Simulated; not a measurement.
# SNH3, r2SCAN: a self-consistent calculation at fixed positions

Program: an electronic-structure code (development build), plane waves with its own PAW datasets. The system is an isolated atom, molecule or cluster in a periodic box.

## Input

Lengths are in Å, energies in eV and positions fractional. Keys for the starting density, mixing and convergence are left out.

```yaml
crystal:
  lattice:
    - [10.034431, 0.0, 0.0]
    - [0.0, 9.040757, 0.0]
    - [0.0, 0.0, 8.646236]
  atoms:
    - { symbol: S, position: [0.570389454, 0.577715304, 0.432131204] }
    - { symbol: "N", position: [0.412517425, 0.521419007, 0.505916897] }
    - { symbol: H, position: [0.639555486, 0.599938857, 0.581684382] }
    - { symbol: H, position: [0.42775154, 0.400061143, 0.542890092] }
    - { symbol: H, position: [0.360444514, 0.508818357, 0.418315618] }
kpoints:
  mp_grid: { grid: [1, 1, 1], shift: [0.0, 0.0, 0.0] }
magnetization:
  spin_polarized: false
scf:
  occupations: { method: fermi_dirac }
  lower_state_search: "off"
hamiltonian:
  pseudopotentials: { kind: paw }
  xc: r2scan
basis:
  ecutwfc: 500
```

## Result

- Free energy: -1337.5843 eV per cell, -267.5169 eV per atom (its zero depends on the PAW datasets)
- Energy extrapolated to zero smearing: -1337.5843 eV per cell
- Valence electrons: 14
- k-points at the start of the run: 1
- Spin: not polarised

Electrons near each atom are the smooth valence density's integral over a sphere (radii in Å: S 1.32, N 1.02, H 0.66). The spheres may overlap, only waves up to 11 Å⁻¹ are summed, and the values aren't ionic charges.

| Atom | Electrons |
|---|---|
| S 1 | 5.54 |
| N 2 | 5.28 |
| H 3 | 0.65 |
| H 4 | 0.76 |
| H 5 | 1.16 |

Long-wave Fourier components of the smooth valence density, as its integral over the cell times exp(-iG·r), in electrons:

| h k l | d, Å | Re | Im |
|---|---|---|---|
| 1 0 0 | 10.034 | -11.2 | -0.52 |
| 0 1 0 | 9.041 | -12.0 | 3.38 |
| 0 0 1 | 8.646 | -12.2 | -1.81 |
| 1 1 0 | 6.717 | 8.46 | -1.80 |
| 1 -1 0 | 6.717 | 10.8 | 3.60 |
| 1 0 1 | 6.550 | 10.4 | 2.35 |
| 1 0 -1 | 6.550 | 9.22 | -0.73 |
| 0 1 1 | 6.249 | 11.3 | -1.34 |
| 0 1 -1 | 6.249 | 9.73 | -4.29 |
| 1 1 1 | 5.304 | -8.75 | 0.11 |
| 1 1 -1 | 5.304 | -6.32 | 2.20 |
| 1 -1 1 | 5.304 | -9.12 | -4.75 |
| 1 -1 -1 | 5.304 | -9.64 | -1.93 |
| 2 0 0 | 5.017 | 5.01 | 1.01 |

This state isn't known to be the ground state.
